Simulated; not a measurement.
# SnCoS4Cu2, PBE +U: a self-consistent calculation at fixed positions

Program: an electronic-structure code (development build), plane waves with its own PAW datasets. The cell is strained, with displaced atoms. It was generated, and needn't be a real material.

## Input

Lengths are in Å, energies in eV and positions fractional. Keys for the starting density, mixing and convergence are left out.

```yaml
crystal:
  lattice:
    - [0.017342, 5.29068, -0.014384]
    - [5.244618, 0.017342, 0.008596]
    - [2.622386, 2.668392, -5.302506]
  atoms:
    - { symbol: Sn, position: [0.50639, 0.516001, 0.01363] }
    - { symbol: Co, position: [0.006897, 0.037655, 0.954214] }
    - { symbol: S, position: [0.378551, 0.367918, 0.715248] }
    - { symbol: S, position: [0.579422, 0.091754, 0.2763] }
    - { symbol: S, position: [0.811441, 0.882406, 0.764203] }
    - { symbol: S, position: [0.140299, 0.63708, 0.297602] }
    - { symbol: Cu, position: [0.784187, 0.245169, 0.477566] }
    - { symbol: Cu, position: [0.194149, 0.694487, 0.5341] }
kpoints:
  mp_grid: { grid: [4, 4, 4], shift: [0.5, 0.0, 0.5] }
magnetization:
  spin_polarized: true
  magnetic_field: 4.16
scf:
  occupations: { method: gaussian, width: 0.1978 }
hamiltonian:
  pseudopotentials: { kind: paw }
  xc: pbe
  hubbard:
    projectors: all-electron-ortho-atomic
    sites:
      - { species: Co, l: d, u_eff: 3.51 }
      - { species: Cu, l: d, u_eff: 1.86 }
basis:
  ecutwfc: 420
```

## Result

- Free energy: -28005.8523 eV per cell, -3500.7315 eV per atom (its zero depends on the PAW datasets)
- Energy extrapolated to zero smearing: -28005.8512 eV per cell
- Valence electrons: 93
- k-points at the start of the run: 32
- Spin: collinear
- Total spin moment of the cell: about 3.0 μB

Electrons near each atom are the smooth valence density's integral over a sphere (radii in Å: Sn 1.40, Co 1.39, S 1.32, Cu 1.40). The spheres may overlap, only waves up to 11 Å⁻¹ are summed, and the values aren't ionic charges. The spin moments are the program's own, from other spheres that don't overlap.

| Atom | Electrons | Spin moment, μB |
|---|---|---|
| Sn 1 | 12.72 | 0.01 |
| Co 2 | 16.40 | 2.30 |
| S 3 | 5.59 | 0.05 |
| S 4 | 5.46 | 0.06 |
| S 5 | 5.91 | 0.03 |
| S 6 | 6.12 | 0.04 |
| Cu 7 | 18.90 | 0.05 |
| Cu 8 | 19.53 | 0.05 |

Long-wave Fourier components of the smooth valence density, as its integral over the cell times exp(-iG·r), in electrons:

| h k l | d, Å | Re | Im |
|---|---|---|---|
| 0 0 1 | 5.300 | -10.9 | 4.65 |
| 1 0 1 | 4.744 | -1.56 | 6.09 |
| 1 0 0 | 4.723 | 10.8 | 0.17 |
| 0 1 0 | 4.707 | -0.57 | -2.78 |
| 0 1 1 | 4.694 | 5.73 | 2.48 |
| 1 1 1 | 3.737 | -7.29 | -11.0 |
| 1 -1 0 | 3.712 | -8.70 | 8.10 |
| 1 1 2 | 3.056 | 48.9 | -3.31 |
| 1 1 0 | 3.052 | 44.0 | 12.6 |
| 1 -1 1 | 3.049 | 48.0 | 11.6 |
| 1 -1 -1 | 3.032 | 50.4 | -12.5 |
| 1 0 2 | 2.946 | 1.84 | 8.92 |
| 0 1 -1 | 2.935 | 12.2 | -3.38 |
| 1 0 -1 | 2.931 | -7.29 | -4.55 |

This state isn't known to be the ground state.
